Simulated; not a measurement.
# Cd2Rh4O8, r2SCAN: a self-consistent calculation at fixed positions

Program: an electronic-structure code (development build), plane waves with its own PAW datasets. The cell is a slab in vacuum. It was generated, and needn't be a real material.

## Input

Lengths are in Å, energies in eV and positions fractional. Keys for the starting density, mixing and convergence are left out.

```yaml
crystal:
  lattice:
    - [6.083521, 0.0, 0.0]
    - [3.113065, -5.40112, 0.0]
    - [0.0, 0.0, 12.102126]
  atoms:
    - { symbol: Cd, position: [0.833664, 0.812721, 0.22086] }
    - { symbol: Cd, position: [0.160759, 0.142626, 0.108196] }
    - { symbol: Rh, position: [0.318099, 0.326906, 0.368907] }
    - { symbol: Rh, position: [0.327834, 0.813239, 0.374933] }
    - { symbol: Rh, position: [0.828879, 0.333926, 0.36988] }
    - { symbol: Rh, position: [0.495524, 0.477335, 0.165363] }
    - { symbol: O, position: [0.331678, 0.352606, 0.054235] }
    - { symbol: O, position: [0.653348, 0.174551, 0.276723] }
    - { symbol: O, position: [0.792994, 0.334795, 0.062655] }
    - { symbol: O, position: [0.808888, 0.835906, 0.041973] }
    - { symbol: O, position: [0.339214, 0.791174, 0.056224] }
    - { symbol: O, position: [0.644384, 0.631839, 0.268111] }
    - { symbol: O, position: [0.165797, 0.151585, 0.288434] }
    - { symbol: O, position: [0.195047, 0.631802, 0.275334] }
kpoints:
  mp_grid: { grid: [4, 4, 1], shift: [0.5, 0.0, 0.0] }
magnetization:
  spin_polarized: false
scf:
  occupations: { method: fermi_dirac }
  lower_state_search: "off"
hamiltonian:
  pseudopotentials: { kind: paw }
  xc: r2scan
basis:
  ecutwfc: 500
```

## Result

- Free energy: -46721.7332 eV per cell, -3337.2667 eV per atom (its zero depends on the PAW datasets)
- Energy extrapolated to zero smearing: -46721.4776 eV per cell
- Valence electrons: 156
- k-points at the start of the run: 8
- Spin: not polarised

Electrons near each atom are the smooth valence density's integral over a sphere (radii in Å: Cd 1.40, Rh 1.40, O 0.95). The spheres may overlap, only waves up to 11 Å⁻¹ are summed, and the values aren't ionic charges.

| Atom | Electrons |
|---|---|
| Cd 1 | 19.05 |
| Cd 2 | 19.02 |
| Rh 3 | 16.20 |
| Rh 4 | 16.05 |
| Rh 5 | 16.14 |
| Rh 6 | 16.36 |
| O 7 | 5.41 |
| O 8 | 5.65 |
| O 9 | 5.48 |
| O 10 | 5.24 |
| O 11 | 5.43 |
| O 12 | 5.68 |
| O 13 | 5.65 |
| O 14 | 5.71 |

Long-wave Fourier components of the smooth valence density, as its integral over the cell times exp(-iG·r), in electrons:

| h k l | d, Å | Re | Im |
|---|---|---|---|
| 0 0 1 | 12.102 | 11.5 | -112 |
| 0 0 2 | 6.051 | -25.6 | 1.61 |
| 0 1 0 | 5.401 | -8.89 | -11.8 |
| 1 1 0 | 5.330 | 9.74 | -11.4 |
| 1 0 0 | 5.271 | -6.43 | -13.1 |
| 0 1 1 | 4.932 | 1.27 | 8.70 |
| 0 1 -1 | 4.932 | 10.9 | -6.56 |
| 1 1 1 | 4.878 | -7.00 | -5.23 |
| 1 1 -1 | 4.878 | 0.68 | 7.96 |
| 1 0 1 | 4.832 | -1.40 | 6.75 |
| 1 0 -1 | 4.832 | 8.30 | -2.70 |
| 0 0 3 | 4.034 | 21.9 | -25.6 |
| 0 1 2 | 4.029 | 7.37 | -17.9 |
| 0 1 -2 | 4.029 | 0.77 | -5.17 |

This state isn't known to be the ground state.
